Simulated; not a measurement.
# Eu8Ir2, PBE: a self-consistent calculation at fixed positions

Program: an electronic-structure code (development build), plane waves with its own PAW datasets. The cell is strained, with displaced atoms. It was generated, and needn't be a real material.

## Input

Lengths are in Å, energies in eV and positions fractional. Keys for the starting density, mixing and convergence are left out.

```yaml
crystal:
  lattice:
    - [-4.653923, 4.721916, 4.220189]
    - [4.609011, -4.620962, 4.061493]
    - [4.750128, 4.717167, -4.110355]
  atoms:
    - { symbol: Eu, position: [0.258079, 0.917189, 0.342843] }
    - { symbol: Eu, position: [0.686574, 0.882983, 0.207654] }
    - { symbol: Eu, position: [0.608395, 0.921833, 0.702621] }
    - { symbol: Eu, position: [0.690349, 0.473164, 0.792002] }
    - { symbol: Eu, position: [0.533162, 0.341574, 0.227913] }
    - { symbol: Eu, position: [0.061588, 0.772146, 0.718239] }
    - { symbol: Eu, position: [0.124257, 0.346333, 0.841461] }
    - { symbol: Eu, position: [0.057319, 0.391409, 0.286612] }
    - { symbol: Ir, position: [0.988866, 0.965162, 0.001824] }
    - { symbol: Ir, position: [0.756684, 0.244979, 0.524915] }
kpoints:
  mp_grid: { grid: [3, 3, 3], shift: [0.5, 0.0, 0.5] }
magnetization:
  spin_polarized: false
scf:
  occupations: { method: fermi_dirac }
  lower_state_search: "off"
hamiltonian:
  pseudopotentials: { kind: paw }
  xc: pbe
basis:
  ecutwfc: 420
```

## Result

- Free energy: -93951.3595 eV per cell, -9395.1360 eV per atom (its zero depends on the PAW datasets)
- Energy extrapolated to zero smearing: -93947.9139 eV per cell
- Valence electrons: 170
- k-points at the start of the run: 14
- Spin: not polarised

Electrons near each atom are the smooth valence density's integral over a sphere (radii in Å: Eu 1.40, Ir 1.40). The spheres may overlap, only waves up to 11 Å⁻¹ are summed, and the values aren't ionic charges.

| Atom | Electrons |
|---|---|
| Eu 1 | 14.73 |
| Eu 2 | 14.72 |
| Eu 3 | 14.72 |
| Eu 4 | 14.83 |
| Eu 5 | 14.69 |
| Eu 6 | 14.81 |
| Eu 7 | 14.73 |
| Eu 8 | 14.71 |
| Ir 9 | 15.87 |
| Ir 10 | 15.97 |

Long-wave Fourier components of the smooth valence density, as its integral over the cell times exp(-iG·r), in electrons:

| h k l | d, Å | Re | Im |
|---|---|---|---|
| 0 0 1 | 6.714 | -0.79 | 1.91 |
| 1 -1 0 | 6.577 | -9.16 | -1.30 |
| 1 0 0 | 6.299 | 15.9 | 19.9 |
| 1 0 -1 | 6.235 | 24.6 | -17.1 |
| 0 1 0 | 6.167 | 11.6 | -9.24 |
| 0 1 -1 | 6.151 | 10.6 | 13.8 |
| 1 -1 1 | 4.718 | 42.2 | 2.30 |
| 1 -1 -1 | 4.679 | 34.1 | 6.82 |
| 1 1 -1 | 4.140 | -5.23 | 5.30 |
| 1 0 1 | 3.805 | 1.55 | 6.54 |
| 2 -1 0 | 3.770 | -4.77 | 8.22 |
| 0 1 1 | 3.766 | -9.34 | -2.57 |
| 1 0 -2 | 3.763 | -10.7 | -14.1 |
| 0 1 -2 | 3.754 | 4.95 | 4.24 |

This state isn't known to be the ground state.
